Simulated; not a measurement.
# Ca3Li2Pb3, PBE0: a self-consistent calculation at fixed positions

Program: an electronic-structure code (development build), plane waves with its own PAW datasets. The cell is a crystal's, with a point defect. It was generated, and needn't be a real material.

## Input

Lengths are in Å, energies in eV and positions fractional. Keys for the starting density, mixing and convergence are left out.

```yaml
crystal:
  lattice:
    - [2.586402, 4.24373, -0.150475]
    - [-2.476158, 4.180081, -0.047394]
    - [-0.229651, -0.254509, 11.064589]
  atoms:
    - { symbol: Ca, position: [0.053394, 0.975853, 0.34779] }
    - { symbol: Ca, position: [0.028314, 0.018692, 0.666047] }
    - { symbol: Ca, position: [0.02808, 0.959151, 0.990209] }
    - { symbol: Li, position: [0.627787, 0.754305, 0.195787] }
    - { symbol: Li, position: [0.701391, 0.611997, 0.777189] }
    - { symbol: Pb, position: [0.229383, 0.36456, 0.156689] }
    - { symbol: Pb, position: [0.234852, 0.446329, 0.854872] }
    - { symbol: Pb, position: [0.656734, 0.701994, 0.499663] }
kpoints:
  mp_grid: { grid: [3, 3, 1], shift: [0, 0, 0] }
magnetization:
  spin_polarized: false
scf:
  occupations: { method: fermi_dirac }
hamiltonian:
  pseudopotentials: { kind: paw }
  xc: pbe0
basis:
  ecutwfc: 420
```

## Result

The hybrid ran on the mesh above. Its free energy and density were then corrected to a 4×4×2 mesh, by adding the change that a PBE run showed between the two meshes.

- Free energy: -41585.7450 eV per cell, -5198.2181 eV per atom (its zero depends on the PAW datasets)
- Valence electrons: 78
- k-points at the start of the run: 5
- Spin: not polarised

Electrons near each atom are the smooth valence density's integral over a sphere (radii in Å: Ca 1.40, Li 1.40, Pb 1.40). The spheres may overlap, only waves up to 11 Å⁻¹ are summed, and the values aren't ionic charges.

| Atom | Electrons |
|---|---|
| Ca 1 | 8.36 |
| Ca 2 | 8.36 |
| Ca 3 | 8.48 |
| Li 4 | 2.68 |
| Li 5 | 2.78 |
| Pb 6 | 12.14 |
| Pb 7 | 12.21 |
| Pb 8 | 12.08 |

Long-wave Fourier components of the smooth valence density, as its integral over the cell times exp(-iG·r), in electrons:

| h k l | d, Å | Re | Im |
|---|---|---|---|
| 0 0 1 | 11.049 | 2.88 | 0.56 |
| 0 0 2 | 5.524 | 1.21 | 1.45 |
| 1 0 0 | 4.382 | 15.3 | -13.0 |
| 0 1 0 | 4.290 | 0.01 | 4.42 |
| 1 1 0 | 4.208 | -0.73 | 0.59 |
| 1 0 -1 | 4.158 | 7.50 | -19.6 |
| 0 1 1 | 4.013 | -8.56 | -15.5 |
| 1 0 1 | 3.994 | 4.04 | -16.2 |
| 1 1 -1 | 3.993 | -0.54 | 12.5 |
| 0 1 -1 | 3.984 | -5.74 | -9.76 |
| 1 1 1 | 3.874 | -2.91 | 21.4 |
| 0 0 3 | 3.683 | -10.3 | 0.68 |
| 1 0 -2 | 3.536 | -4.48 | 8.64 |
| 1 1 -2 | 3.424 | 5.20 | -10.9 |

This state isn't known to be the ground state.
